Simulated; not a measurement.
# Os4Ge8Tb4, r2SCAN +U: a self-consistent calculation at fixed positions

Program: an electronic-structure code (development build), plane waves with its own PAW datasets. The cell is a known structure type with other elements put in, at an estimated volume. It was generated, and needn't be a real material.

## Input

Lengths are in Å, energies in eV and positions fractional. Keys for the starting density, mixing and convergence are left out.

```yaml
crystal:
  lattice:
    - [0.0, 0.0, 8.92684]
    - [4.314646, 0.0, 0.0]
    - [2.157323, 8.075444, -4.46342]
  atoms:
    - { symbol: Os, position: [0.3962, 0.3553, 0.2894] }
    - { symbol: Os, position: [0.1068, 0.6447, 0.7106] }
    - { symbol: Os, position: [0.6038, 0.6447, 0.7106] }
    - { symbol: Os, position: [0.8932, 0.3553, 0.2894] }
    - { symbol: Ge, position: [0.6443, 0.2026, 0.5948] }
    - { symbol: Ge, position: [0.0495, 0.7974, 0.4052] }
    - { symbol: Ge, position: [0.3557, 0.7974, 0.4052] }
    - { symbol: Ge, position: [0.9505, 0.2026, 0.5948] }
    - { symbol: Ge, position: [0.5739, 0.4261, 0.1478] }
    - { symbol: Ge, position: [0.4261, 0.5739, 0.8522] }
    - { symbol: Tb, position: [0.2575, 0.0, 0.0] }
    - { symbol: Tb, position: [0.7425, 0.0, 0.0] }
    - { symbol: Ge, position: [0.0761, 0.4239, 0.1522] }
    - { symbol: Ge, position: [0.9239, 0.5761, 0.8478] }
    - { symbol: Tb, position: [0.7106, 0.7894, 0.4212] }
    - { symbol: Tb, position: [0.2894, 0.2106, 0.5788] }
kpoints:
  mp_grid: { grid: [3, 4, 3], shift: [0.0, 0.5, 0.0] }
magnetization:
  spin_polarized: false
scf:
  occupations: { method: fermi_dirac }
hamiltonian:
  pseudopotentials: { kind: paw }
  xc: r2scan
  hubbard: { projectors: atomic, sites: [{ species: Tb, l: f, u_eff: 4.79 }] }
basis:
  ecutwfc: 500
```

## Result

- Free energy: -119824.4313 eV per cell, -7489.0270 eV per atom (its zero depends on the PAW datasets)
- Energy extrapolated to zero smearing: -119824.2744 eV per cell
- Valence electrons: 252
- k-points at the start of the run: 18 (the crystal's symmetry wasn't imposed)
- Spin: not polarised

Electrons near each atom are the smooth valence density's integral over a sphere (radii in Å: Os 1.40, Ge 1.40, Tb 1.40). The spheres may overlap, only waves up to 11 Å⁻¹ are summed, and the values aren't ionic charges.

| Atom | Electrons |
|---|---|
| Os 1 | 15.07 |
| Os 2 | 15.07 |
| Os 3 | 15.07 |
| Os 4 | 15.07 |
| Ge 5 | 13.28 |
| Ge 6 | 13.28 |
| Ge 7 | 13.28 |
| Ge 8 | 13.28 |
| Ge 9 | 13.32 |
| Ge 10 | 13.32 |
| Tb 11 | 16.60 |
| Tb 12 | 16.60 |
| Ge 13 | 13.10 |
| Ge 14 | 13.10 |
| Tb 15 | 16.76 |
| Tb 16 | 16.76 |

Eigenvalues of the Hubbard occupation matrices (for one spin):

- Tb 11 4f: 0.01 0.02 0.02 1.00 1.00 1.00 1.00
- Tb 12 4f: 0.01 0.02 0.02 1.00 1.00 1.00 1.00
- Tb 15 4f: 0.01 0.01 0.02 1.00 1.00 1.00 1.00
- Tb 16 4f: 0.01 0.01 0.02 1.00 1.00 1.00 1.00

Long-wave Fourier components of the smooth valence density, as its integral over the cell times exp(-iG·r), in electrons:

| h k l | d, Å | Re | Im |
|---|---|---|---|
| 0 0 1 | 8.075 | -23.0 | 0.00 |
| 1 0 0 | 7.813 | -1.86 | 0.00 |
| 1 0 -1 | 7.813 | -1.86 | 0.00 |
| 1 0 1 | 4.610 | -2.69 | 0.00 |
| 1 0 -2 | 4.610 | -2.69 | 0.00 |
| 2 0 -1 | 4.463 | -18.8 | 0.00 |
| 0 1 0 | 4.168 | -21.2 | 0.00 |
| 0 1 1 | 4.168 | -21.2 | 0.00 |
| 0 0 2 | 4.038 | 4.73 | 0.00 |
| 2 0 0 | 3.906 | -1.61 | 0.00 |
| 2 0 -2 | 3.906 | -1.60 | 0.00 |
| 1 1 0 | 3.885 | -2.93 | 0.00 |
| 1 -1 -1 | 3.885 | -2.93 | 0.00 |
| 1 1 1 | 3.501 | 1.85 | 0.00 |

This state isn't known to be the ground state.
